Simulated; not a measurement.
# O4Ba2Zr, PBEsol: a self-consistent calculation at fixed positions

Program: an electronic-structure code (development build), plane waves with its own PAW datasets. The cell matches entry 1534861 of the Crystallography Open Database, at 0.977 times its volume per atom.

## Input

Lengths are in Å, energies in eV and positions fractional. Keys for the starting density, mixing and convergence are left out.

```yaml
crystal:
  lattice:
    - [0.0, 4.172623, 0.0]
    - [4.172623, 0.0, 0.0]
    - [2.086312, 2.086312, -6.741995]
  atoms:
    - { symbol: O, position: [0.172, 0.172, 0.656] }
    - { symbol: O, position: [0.828, 0.828, 0.344] }
    - { symbol: Ba, position: [0.3524, 0.3524, 0.2952] }
    - { symbol: Ba, position: [0.6476, 0.6476, 0.7048] }
    - { symbol: Zr, position: [0.0, 0.0, 0.0] }
    - { symbol: O, position: [0.5, 0.0, 0.0] }
    - { symbol: O, position: [0.0, 0.5, 0.0] }
kpoints:
  mp_grid: { grid: [5, 5, 3], shift: [0.0, 0.0, 0.5] }
magnetization:
  spin_polarized: false
scf:
  occupations: { method: fermi_dirac }
  lower_state_search: "off"
hamiltonian:
  pseudopotentials: { kind: paw }
  xc: pbesol
basis:
  ecutwfc: 420
```

## Result

- Free energy: -18108.7494 eV per cell, -2586.9642 eV per atom (its zero depends on the PAW datasets)
- Energy extrapolated to zero smearing: -18108.7494 eV per cell
- Valence electrons: 56
- k-points at the start of the run: 24
- Spin: not polarised

Electrons near each atom are the smooth valence density's integral over a sphere (radii in Å: O 0.95, Ba 1.40, Zr 1.40). The spheres may overlap, only waves up to 11 Å⁻¹ are summed, and the values aren't ionic charges.

| Atom | Electrons |
|---|---|
| O 1 | 5.58 |
| O 2 | 5.58 |
| Ba 3 | 7.43 |
| Ba 4 | 7.43 |
| Zr 5 | 10.30 |
| O 6 | 5.72 |
| O 7 | 5.72 |

Long-wave Fourier components of the smooth valence density, as its integral over the cell times exp(-iG·r), in electrons:

| h k l | d, Å | Re | Im |
|---|---|---|---|
| 0 0 1 | 6.742 | 10.7 | 0.00 |
| 0 1 0 | 3.986 | 6.25 | 0.00 |
| 0 1 1 | 3.986 | 6.25 | 0.00 |
| 1 0 0 | 3.986 | 6.25 | 0.00 |
| 1 0 1 | 3.986 | 6.25 | 0.00 |
| 0 0 2 | 3.371 | 5.44 | 0.00 |
| 0 1 2 | 3.058 | 3.46 | 0.00 |
| 0 1 -1 | 3.058 | 3.46 | 0.00 |
| 1 0 2 | 3.058 | 3.46 | 0.00 |
| 1 0 -1 | 3.058 | 3.46 | 0.00 |
| 1 1 1 | 2.950 | 12.5 | 0.00 |
| 1 -1 0 | 2.950 | 12.5 | 0.00 |
| 1 1 0 | 2.703 | -9.52 | 0.00 |
| 1 1 2 | 2.703 | -9.52 | 0.00 |

This state isn't known to be the ground state.
